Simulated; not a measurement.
# Th2Te2O2, PBE with spin-orbit coupling: a self-consistent calculation at fixed positions

Program: an electronic-structure code (development build), plane waves with its own PAW datasets. The cell matches entry 4329801 of the Crystallography Open Database, at 1.014 times its volume per atom.

## Input

Lengths are in Å, energies in eV and positions fractional. Keys for the starting density, mixing and convergence are left out.

```yaml
crystal:
  lattice:
    - [4.136576, 0.0, 0.0]
    - [0.0, 4.136576, 0.0]
    - [0.0, 0.0, 7.564148]
  atoms:
    - { symbol: Th, position: [0.25, 0.25, 0.17116] }
    - { symbol: Th, position: [0.75, 0.75, 0.82884] }
    - { symbol: Te, position: [0.25, 0.25, 0.63421] }
    - { symbol: Te, position: [0.75, 0.75, 0.36579] }
    - { symbol: O, position: [0.75, 0.25, 0.0] }
    - { symbol: O, position: [0.25, 0.75, 0.0] }
kpoints:
  mp_grid: { grid: [4, 4, 3], shift: [0.5, 0.5, 0.5] }
magnetization:
  noncollinear: true
  spin_orbit: true
scf:
  occupations: { method: fermi_dirac, width: 0.0127 }
hamiltonian:
  pseudopotentials: { kind: paw_fr }
  xc: pbe
basis:
  ecutwfc: 420
```

## Result

- Free energy: -41724.8065 eV per cell, -6954.1344 eV per atom (its zero depends on the PAW datasets)
- Energy extrapolated to zero smearing: -41724.8065 eV per cell
- Valence electrons: 68
- k-points at the start of the run: 6
- Spin: spinor wavefunctions, with every site's spin moment under 0.01 μB

Electrons near each atom are the smooth valence density's integral over a sphere (radii in Å: Th 1.40, Te 1.40, O 0.95). The spheres may overlap, only waves up to 11 Å⁻¹ are summed, and the values aren't ionic charges.

| Atom | Electrons |
|---|---|
| Th 1 | 8.51 |
| Th 2 | 8.51 |
| Te 3 | 14.26 |
| Te 4 | 14.26 |
| O 5 | 5.71 |
| O 6 | 5.71 |

Long-wave Fourier components of the smooth valence density, as its integral over the cell times exp(-iG·r), in electrons:

| h k l | d, Å | Re | Im |
|---|---|---|---|
| 0 0 1 | 7.564 | 1.39 | 0.00 |
| 0 0 2 | 3.782 | 1.17 | 0.00 |
| 0 1 1 | 3.629 | 7.05 | 0.00 |
| 0 1 -1 | 3.629 | -7.05 | 0.00 |
| 1 0 1 | 3.629 | 7.05 | 0.00 |
| 1 0 -1 | 3.629 | -7.05 | 0.00 |
| 1 1 0 | 2.925 | -16.8 | 0.00 |
| 1 -1 0 | 2.925 | 16.8 | 0.00 |
| 0 1 2 | 2.791 | -23.1 | 0.00 |
| 0 1 -2 | 2.791 | 23.1 | 0.00 |
| 1 0 2 | 2.791 | -23.1 | 0.00 |
| 1 0 -2 | 2.791 | 23.1 | 0.00 |
| 1 1 1 | 2.728 | 16.9 | 0.00 |
| 1 1 -1 | 2.728 | 16.9 | 0.00 |

This state isn't known to be the ground state.
